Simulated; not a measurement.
# Ba2WO6Fe, PBE: a self-consistent calculation at fixed positions

Program: an electronic-structure code (development build), plane waves with its own PAW datasets. The cell is strained, with displaced atoms. It was generated, and needn't be a real material.

## Input

Lengths are in Å, energies in eV and positions fractional. Keys for the starting density, mixing and convergence are left out.

```yaml
crystal:
  lattice:
    - [-0.102309, 3.979383, 4.216571]
    - [3.798775, 0.083218, 4.031044]
    - [3.880652, 3.875733, 0.001341]
  atoms:
    - { symbol: Ba, position: [0.233468, 0.203445, 0.293424] }
    - { symbol: Ba, position: [0.7452, 0.761533, 0.740162] }
    - { symbol: W, position: [0.028619, 0.010713, 0.983201], spin: 1.0 }
    - { symbol: O, position: [0.771048, 0.236024, 0.215535] }
    - { symbol: O, position: [0.236022, 0.765397, 0.217757] }
    - { symbol: O, position: [0.262463, 0.756316, 0.749306] }
    - { symbol: O, position: [0.761519, 0.258264, 0.755662] }
    - { symbol: O, position: [0.225337, 0.233531, 0.773477] }
    - { symbol: O, position: [0.773825, 0.74992, 0.240923] }
    - { symbol: Fe, position: [0.466846, 0.504791, 0.514372], spin: 4.0 }
kpoints:
  mp_grid: { grid: [4, 4, 4], shift: [0.5, 0.5, 0.5] }
magnetization:
  spin_polarized: true
  magnetic_field: -3.31
scf:
  occupations: { method: fermi_dirac }
hamiltonian:
  pseudopotentials: { kind: paw }
  xc: pbe
basis:
  ecutwfc: 420
```

## Result

- Free energy: -30174.7322 eV per cell, -3017.4732 eV per atom (its zero depends on the PAW datasets)
- Energy extrapolated to zero smearing: -30174.6906 eV per cell
- Valence electrons: 86
- k-points at the start of the run: 32
- Spin: collinear
- Total spin moment of the cell: about -4.0 μB

Electrons near each atom are the smooth valence density's integral over a sphere (radii in Å: Ba 1.40, W 1.40, O 0.95, Fe 1.40). The spheres may overlap, only waves up to 11 Å⁻¹ are summed, and the values aren't ionic charges. The spin moments are the program's own, from other spheres that don't overlap.

| Atom | Electrons | Spin moment, μB |
|---|---|---|
| Ba 1 | 7.52 | 0.00 |
| Ba 2 | 7.47 | 0.00 |
| W 3 | 14.70 | 0.01 |
| O 4 | 5.84 | -0.05 |
| O 5 | 5.95 | -0.06 |
| O 6 | 5.84 | -0.10 |
| O 7 | 5.76 | -0.08 |
| O 8 | 5.94 | -0.05 |
| O 9 | 5.67 | -0.09 |
| Fe 10 | 15.70 | -3.22 |

Long-wave Fourier components of the smooth valence density, as its integral over the cell times exp(-iG·r), in electrons:

| h k l | d, Å | Re | Im |
|---|---|---|---|
| 1 0 0 | 4.721 | 0.08 | -4.42 |
| 1 1 1 | 4.566 | 0.44 | -2.33 |
| 0 0 1 | 4.563 | -1.89 | 2.59 |
| 0 1 0 | 4.444 | 0.14 | 0.05 |
| 1 1 0 | 4.116 | 22.0 | -4.01 |
| 0 1 1 | 3.888 | 21.9 | -2.43 |
| 1 0 1 | 3.883 | 22.0 | -0.09 |
| 1 0 -1 | 2.893 | 15.1 | 3.22 |
| 2 1 1 | 2.893 | 15.1 | 0.95 |
| 1 2 1 | 2.764 | 14.4 | -1.20 |
| 0 1 -1 | 2.761 | 14.2 | 0.45 |
| 1 -1 0 | 2.752 | 14.2 | 1.56 |
| 1 1 2 | 2.742 | 15.2 | -2.74 |
| 2 1 0 | 2.523 | -7.10 | -6.84 |

This state isn't known to be the ground state.
